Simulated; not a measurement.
# Ag2AsKO4, PBE: a self-consistent calculation at fixed positions

Program: an electronic-structure code (development build), plane waves with its own PAW datasets. The cell is strained, with displaced atoms. It was generated, and needn't be a real material.

## Input

Lengths are in Å, energies in eV and positions fractional. Keys for the starting density, mixing and convergence are left out.

```yaml
crystal:
  lattice:
    - [-2.960435, 2.91531, 3.509746]
    - [2.888443, -2.855916, 3.400221]
    - [2.963406, 2.858887, -3.460234]
  atoms:
    - { symbol: Ag, position: [0.255765, 0.750361, 0.499759] }
    - { symbol: Ag, position: [0.732681, 0.251615, 0.49809] }
    - { symbol: As, position: [0.005671, 0.002884, 0.011889] }
    - { symbol: K, position: [0.496514, 0.49874, 0.005942] }
    - { symbol: O, position: [0.038563, 0.692731, 0.006339] }
    - { symbol: O, position: [0.306944, 0.310957, 0.348231] }
    - { symbol: O, position: [0.687444, 0.039806, 0.008222] }
    - { symbol: O, position: [0.96712, 0.975131, 0.672592] }
kpoints:
  mp_grid: { grid: [4, 4, 5], shift: [0.5, 0.0, 0.5] }
magnetization:
  spin_polarized: false
scf:
  occupations: { method: fermi_dirac }
  lower_state_search: "off"
hamiltonian:
  pseudopotentials: { kind: paw }
  xc: pbe
basis:
  ecutwfc: 420
```

## Result

- Free energy: -23842.4671 eV per cell, -2980.3084 eV per atom (its zero depends on the PAW datasets)
- Energy extrapolated to zero smearing: -23842.4651 eV per cell
- Valence electrons: 86
- k-points at the start of the run: 40
- Spin: not polarised

Electrons near each atom are the smooth valence density's integral over a sphere (radii in Å: Ag 1.40, As 1.40, K 1.40, O 0.95). The spheres may overlap, only waves up to 11 Å⁻¹ are summed, and the values aren't ionic charges.

| Atom | Electrons |
|---|---|
| Ag 1 | 18.02 |
| Ag 2 | 18.03 |
| As 3 | 16.76 |
| K 4 | 7.87 |
| O 5 | 5.78 |
| O 6 | 5.79 |
| O 7 | 5.69 |
| O 8 | 5.75 |

Long-wave Fourier components of the smooth valence density, as its integral over the cell times exp(-iG·r), in electrons:

| h k l | d, Å | Re | Im |
|---|---|---|---|
| 1 0 -1 | 4.511 | 14.0 | 0.11 |
| 1 0 0 | 4.468 | 9.49 | -0.89 |
| 0 1 0 | 4.420 | 11.7 | -0.71 |
| 0 1 -1 | 4.393 | 12.1 | 0.40 |
| 0 0 1 | 4.112 | -7.39 | -1.40 |
| 1 -1 0 | 4.107 | -7.86 | -1.12 |
| 1 1 -1 | 3.454 | -14.2 | -0.13 |
| 1 -1 -1 | 2.925 | 29.7 | 0.88 |
| 1 -1 1 | 2.887 | 29.3 | 0.49 |
| 2 0 -1 | 2.679 | 36.8 | -11.2 |
| 1 1 -2 | 2.648 | 34.8 | 14.0 |
| 1 1 0 | 2.642 | 36.0 | 12.7 |
| 0 2 -1 | 2.609 | 35.3 | -12.4 |
| 2 -1 -1 | 2.462 | -0.32 | -9.12 |

This state isn't known to be the ground state.
